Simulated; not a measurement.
# TbBi2BrO4, a composed functional +U: a self-consistent calculation at fixed positions

Program: an electronic-structure code (development build), plane waves with its own PAW datasets. The cell is a slab in vacuum. It was generated, and needn't be a real material.

## Input

Lengths are in Å, energies in eV and positions fractional. Keys for the starting density, mixing and convergence are left out.

```yaml
crystal:
  lattice:
    - [5.56989, 0.0, 0.0]
    - [-0.052769, -9.208318, 0.0]
    - [0.0, 0.0, 18.48307651]
  atoms:
    - { symbol: Tb, position: [0.872226, 0.003031, 0.46386451] }
    - { symbol: Bi, position: [0.368838, 0.714886, 0.46282002] }
    - { symbol: Bi, position: [0.356039, 0.285276, 0.45988015] }
    - { symbol: Br, position: [0.869723, 0.503246, 0.46112038] }
    - { symbol: O, position: [0.121555, 0.835801, 0.54011985] }
    - { symbol: O, position: [0.615173, 0.840357, 0.53445617] }
    - { symbol: O, position: [0.133881, 0.157506, 0.53706713] }
    - { symbol: O, position: [0.616504, 0.153139, 0.54001396] }
kpoints:
  mp_grid: { grid: [3, 2, 1], shift: [0.5, 0.0, 0.0] }
magnetization:
  spin_polarized: false
scf:
  occupations: { method: fermi_dirac }
hamiltonian:
  pseudopotentials: { kind: paw }
  xc: { exchange: { pbe: 0.23, slater: 0.77 }, correlation: lyp }
  hubbard:
    projectors: all-electron-ortho-atomic
    sites: [{ species: Tb, l: f, u_eff: 2.4 }]
efield:
  axis: 3
  dipole_correction: true
  amplitude: -0.175
basis:
  ecutwfc: 420
```

## Result

- Free energy: -38726.9971 eV per cell, -4840.8746 eV per atom (its zero depends on the PAW datasets)
- Energy extrapolated to zero smearing: -38726.8381 eV per cell
- Valence electrons: 80
- k-points at the start of the run: 4
- Spin: not polarised

Electrons near each atom are the smooth valence density's integral over a sphere (radii in Å: Tb 1.40, Bi 1.40, Br 1.40, O 0.95). The spheres may overlap, only waves up to 11 Å⁻¹ are summed, and the values aren't ionic charges.

| Atom | Electrons |
|---|---|
| Tb 1 | 16.69 |
| Bi 2 | 12.64 |
| Bi 3 | 12.61 |
| Br 4 | 5.92 |
| O 5 | 5.31 |
| O 6 | 5.34 |
| O 7 | 5.34 |
| O 8 | 5.28 |

Eigenvalues of the Hubbard occupation matrices (for one spin):

- Tb 1 4f: 0.05 0.08 0.12 0.99 0.99 1.00 1.00

Long-wave Fourier components of the smooth valence density, as its integral over the cell times exp(-iG·r), in electrons:

| h k l | d, Å | Re | Im |
|---|---|---|---|
| 0 0 1 | 18.483 | -76.4 | -6.86 |
| 0 0 2 | 9.242 | 66.6 | 12.3 |
| 0 1 0 | 9.208 | 17.9 | 0.06 |
| 0 1 1 | 8.242 | -17.6 | 2.16 |
| 0 1 -1 | 8.242 | -17.1 | -2.43 |
| 0 1 2 | 6.523 | 16.3 | -3.80 |
| 0 1 -2 | 6.523 | 15.4 | 4.46 |
| 0 0 3 | 6.161 | -52.5 | -15.6 |
| 1 0 0 | 5.570 | -1.32 | -3.32 |
| 1 0 1 | 5.333 | 0.54 | 3.37 |
| 1 0 -1 | 5.333 | 1.87 | 2.78 |
| 0 1 3 | 5.121 | -14.1 | 4.61 |
| 0 1 -3 | 5.121 | -12.9 | -5.79 |
| 1 -1 0 | 4.778 | 10.1 | 11.0 |

This state isn't known to be the ground state.
